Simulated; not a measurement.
# La2Ru4, PBEsol with spin-orbit coupling: a self-consistent calculation at fixed positions

Program: an electronic-structure code (development build), plane waves with its own PAW datasets. The cell is a known structure type with other elements put in, at an estimated volume. It was generated, and needn't be a real material.

## Input

Lengths are in Å, energies in eV and positions fractional. Keys for the starting density, mixing and convergence are left out.

```yaml
crystal:
  lattice:
    - [0.0, 4.054246, 4.054246]
    - [4.054246, 0.0, 4.054246]
    - [4.054246, 4.054246, 0.0]
  atoms:
    - { symbol: La, position: [0.0, 0.0, 0.0] }
    - { symbol: La, position: [0.25, 0.25, 0.25] }
    - { symbol: Ru, position: [0.625, 0.625, 0.625], spin: 2, spin_axis: [1.0, 0.0, 0.0] }
    - { symbol: Ru, position: [0.125, 0.625, 0.625], spin: 2, spin_axis: [-0.5, 0.86602, 0.0] }
    - { symbol: Ru, position: [0.625, 0.625, 0.125], spin: 2, spin_axis: [-0.49999, -0.86603, 0.0] }
    - { symbol: Ru, position: [0.625, 0.125, 0.625], spin: 2, spin_axis: [1.0, 1.0e-05, 0.0] }
kpoints:
  mp_grid: { grid: [4, 4, 4], shift: [0.0, 0.0, 0.0] }
magnetization:
  noncollinear: true
  spin_orbit: true
scf:
  occupations: { method: fermi_dirac }
hamiltonian:
  pseudopotentials: { kind: paw_fr }
  xc: pbesol
basis:
  ecutwfc: 420
```

## Result

- Free energy: -35603.8882 eV per cell, -5933.9814 eV per atom (its zero depends on the PAW datasets)
- Energy extrapolated to zero smearing: -35603.7059 eV per cell
- Valence electrons: 86
- k-points at the start of the run: 36
- Spin: spinor wavefunctions, with every site's spin moment under 0.01 μB

Electrons near each atom are the smooth valence density's integral over a sphere (radii in Å: La 1.40, Ru 1.40). The spheres may overlap, only waves up to 11 Å⁻¹ are summed, and the values aren't ionic charges.

| Atom | Electrons |
|---|---|
| La 1 | 8.22 |
| La 2 | 8.22 |
| Ru 3 | 14.88 |
| Ru 4 | 14.88 |
| Ru 5 | 14.88 |
| Ru 6 | 14.88 |

Long-wave Fourier components of the smooth valence density, as its integral over the cell times exp(-iG·r), in electrons:

| h k l | d, Å | Re | Im |
|---|---|---|---|
| 0 0 1 | 4.681 | -11.2 | 11.2 |
| 0 1 0 | 4.681 | -11.2 | 11.2 |
| 1 0 0 | 4.681 | -11.2 | 11.2 |
| 1 1 1 | 4.681 | -11.2 | -11.2 |
| 0 1 -1 | 2.867 | 7.19 | 0.00 |
| 1 0 -1 | 2.867 | 7.19 | 0.00 |
| 1 1 2 | 2.867 | 7.19 | 0.00 |
| 1 2 1 | 2.867 | 7.19 | 0.00 |
| 1 -1 0 | 2.867 | 7.19 | 0.00 |
| 2 1 1 | 2.867 | 7.19 | 0.00 |
| 0 1 2 | 2.445 | 13.5 | 13.5 |
| 0 2 1 | 2.445 | 13.5 | 13.5 |
| 1 0 2 | 2.445 | 13.5 | 13.5 |
| 1 1 -1 | 2.445 | 13.5 | -13.5 |

This state isn't known to be the ground state.
